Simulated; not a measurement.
# Ba2Hg, PBE: a self-consistent calculation at fixed positions

Program: an electronic-structure code (development build), plane waves with its own PAW datasets. The cell is strained, with displaced atoms. It was generated, and needn't be a real material.

## Input

Lengths are in Å, energies in eV and positions fractional. Keys for the starting density, mixing and convergence are left out.

```yaml
crystal:
  lattice:
    - [0.003123, 4.188586, 0.001014]
    - [4.203522, 0.003123, -0.002335]
    - [2.107545, 2.09402, -7.538126]
  atoms:
    - { symbol: Ba, position: [0.388619, 0.328208, 0.258083] }
    - { symbol: Ba, position: [0.633925, 0.565492, 0.773643] }
    - { symbol: Hg, position: [0.995957, 0.04195, 0.018609] }
kpoints:
  mp_grid: { grid: [5, 5, 3], shift: [0.0, 0.5, 0.0] }
magnetization:
  spin_polarized: false
scf:
  occupations: { method: fermi_dirac }
  lower_state_search: "off"
hamiltonian:
  pseudopotentials: { kind: paw }
  xc: pbe
basis:
  ecutwfc: 420
```

## Result

- Free energy: -25713.4479 eV per cell, -8571.1493 eV per atom (its zero depends on the PAW datasets)
- Energy extrapolated to zero smearing: -25713.4016 eV per cell
- Valence electrons: 40
- k-points at the start of the run: 38
- Spin: not polarised

Electrons near each atom are the smooth valence density's integral over a sphere (radii in Å: Ba 1.40, Hg 1.40). The spheres may overlap, only waves up to 11 Å⁻¹ are summed, and the values aren't ionic charges.

| Atom | Electrons |
|---|---|
| Ba 1 | 7.38 |
| Ba 2 | 7.38 |
| Hg 3 | 18.64 |

Long-wave Fourier components of the smooth valence density, as its integral over the cell times exp(-iG·r), in electrons:

| h k l | d, Å | Re | Im |
|---|---|---|---|
| 0 0 1 | 7.537 | 19.2 | -2.24 |
| 0 1 1 | 4.050 | 6.96 | -7.42 |
| 0 1 0 | 4.048 | 7.53 | -6.51 |
| 1 0 0 | 4.036 | 7.84 | 0.92 |
| 1 0 1 | 4.035 | 7.74 | -0.11 |
| 0 0 2 | 3.769 | 4.96 | -1.52 |
| 0 1 2 | 3.226 | 16.6 | -5.66 |
| 0 1 -1 | 3.222 | 17.5 | 0.09 |
| 1 0 -1 | 3.218 | 18.1 | 2.02 |
| 1 0 2 | 3.217 | 17.6 | -4.03 |
| 1 1 1 | 2.969 | 18.2 | -3.22 |
| 1 -1 0 | 2.965 | 18.0 | 0.91 |
| 1 1 2 | 2.763 | 10.4 | -5.24 |
| 1 1 0 | 2.762 | 11.4 | -2.67 |

This state isn't known to be the ground state.
